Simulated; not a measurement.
# Ba2N, PBE: a self-consistent calculation at fixed positions

Program: an electronic-structure code (development build), plane waves with its own PAW datasets. The cell is strained, with displaced atoms. It was generated, and needn't be a real material.

## Input

Lengths are in Å, energies in eV and positions fractional. Keys for the starting density, mixing and convergence are left out.

```yaml
crystal:
  lattice:
    - [1.990853, 3.270992, -0.089833]
    - [-1.985686, 3.268009, -0.025269]
    - [-2.106474, 0.965786, 7.462078]
  atoms:
    - { symbol: Ba, position: [0.30002, 0.519679, 0.814788] }
    - { symbol: Ba, position: [0.730817, 0.545421, 0.229687] }
    - { symbol: "N", position: [0.947857, 0.048993, 0.018009] }
kpoints:
  mp_grid: { grid: [5, 6, 3], shift: [0.5, 0.0, 0.5] }
magnetization:
  spin_polarized: false
scf:
  occupations: { method: fermi_dirac }
  lower_state_search: "off"
hamiltonian:
  pseudopotentials: { kind: paw }
  xc: pbe
basis:
  ecutwfc: 420
```

## Result

- Free energy: -12284.2265 eV per cell, -4094.7422 eV per atom (its zero depends on the PAW datasets)
- Energy extrapolated to zero smearing: -12284.2017 eV per cell
- Valence electrons: 25
- k-points at the start of the run: 46
- Spin: not polarised

Electrons near each atom are the smooth valence density's integral over a sphere (radii in Å: Ba 1.40, N 1.02). The spheres may overlap, only waves up to 11 Å⁻¹ are summed, and the values aren't ionic charges.

| Atom | Electrons |
|---|---|
| Ba 1 | 7.48 |
| Ba 2 | 7.45 |
| N 3 | 4.68 |

Long-wave Fourier components of the smooth valence density, as its integral over the cell times exp(-iG·r), in electrons:

| h k l | d, Å | Re | Im |
|---|---|---|---|
| 0 0 1 | 7.443 | 9.13 | -1.14 |
| 0 0 2 | 3.721 | -3.72 | 1.29 |
| 0 1 1 | 3.361 | 2.12 | -1.09 |
| 1 0 0 | 3.336 | 1.96 | 1.43 |
| 1 0 -1 | 3.292 | -4.60 | 1.28 |
| 1 1 0 | 3.249 | 4.87 | -0.21 |
| 0 1 0 | 3.239 | -4.09 | 0.47 |
| 1 1 1 | 3.108 | -2.50 | 2.54 |
| 0 1 2 | 2.913 | 8.21 | -4.54 |
| 1 1 -1 | 2.863 | 9.60 | -0.54 |
| 1 0 1 | 2.846 | 8.73 | -0.54 |
| 1 0 -2 | 2.765 | 0.97 | 1.38 |
| 0 1 -1 | 2.690 | 1.24 | -0.49 |
| 1 1 2 | 2.596 | 0.32 | 1.08 |

This state isn't known to be the ground state.
